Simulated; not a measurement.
# Se2CrAg, a composed functional: a self-consistent calculation at fixed positions

Program: an electronic-structure code (development build), plane waves with its own PAW datasets. The cell is a slab in vacuum. It was generated, and needn't be a real material.

## Input

Lengths are in Å, energies in eV and positions fractional. Keys for the starting density, mixing and convergence are left out.

```yaml
crystal:
  lattice:
    - [6.696819, 0.0, 0.0]
    - [2.373601, 7.110967, 0.0]
    - [0.0, 0.0, 17.24102884]
  atoms:
    - { symbol: Se, position: [0.612709, 0.446295, 0.50264233] }
    - { symbol: Cr, position: [0.998739, 0.165871, 0.50035374] }
    - { symbol: Ag, position: [0.511269, 0.782813, 0.49301002] }
    - { symbol: Se, position: [0.725632, 0.014638, 0.50698998] }
kpoints:
  mp_grid: { grid: [3, 3, 1], shift: [0.5, 0.5, 0.0] }
magnetization:
  spin_polarized: false
scf:
  occupations: { method: fermi_dirac }
  lower_state_search: "off"
hamiltonian:
  pseudopotentials: { kind: paw }
  xc:
    exchange: { pbe: { weight: 1.0, kappa: 1.106, mu: 0.1344 } }
    correlation: lda
efield:
  axis: 3
  dipole_correction: true
basis:
  ecutwfc: 420
```

## Result

- Free energy: -21874.4100 eV per cell, -5468.6025 eV per atom (its zero depends on the PAW datasets)
- Energy extrapolated to zero smearing: -21874.1879 eV per cell
- Valence electrons: 65
- k-points at the start of the run: 5
- Spin: not polarised

Electrons near each atom are the smooth valence density's integral over a sphere (radii in Å: Se 1.40, Cr 1.40, Ag 1.40). The spheres may overlap, only waves up to 11 Å⁻¹ are summed, and the values aren't ionic charges.

| Atom | Electrons |
|---|---|
| Se 1 | 14.87 |
| Cr 2 | 12.73 |
| Ag 3 | 18.00 |
| Se 4 | 14.85 |

Long-wave Fourier components of the smooth valence density, as the integral over the cell of the density times exp(-iG·r), in electrons:

| h k l | d, Å | Re | Im |
|---|---|---|---|
| 0 0 1 | 17.241 | -64.0 | 0.17 |
| 0 0 2 | 8.620 | 61.2 | -0.33 |
| 0 1 0 | 7.111 | 10.6 | -0.06 |
| 0 1 1 | 6.574 | -9.57 | 0.34 |
| 0 1 -1 | 6.574 | -11.4 | -0.20 |
| 1 0 0 | 6.352 | -18.0 | 25.4 |
| 1 0 1 | 5.961 | 17.0 | -24.6 |
| 1 0 -1 | 5.961 | 18.4 | -25.5 |
| 0 0 3 | 5.747 | -57.0 | 0.45 |
| 1 1 0 | 5.722 | 14.3 | -17.3 |
| 0 1 2 | 5.486 | 8.32 | -0.62 |
| 0 1 -2 | 5.486 | 11.8 | 0.40 |
| 1 1 1 | 5.431 | -15.3 | 17.5 |
| 1 1 -1 | 5.431 | -12.9 | 16.7 |

This state isn't known to be the ground state. Spin polarisation was switched off, and a magnetic state may lie much lower.
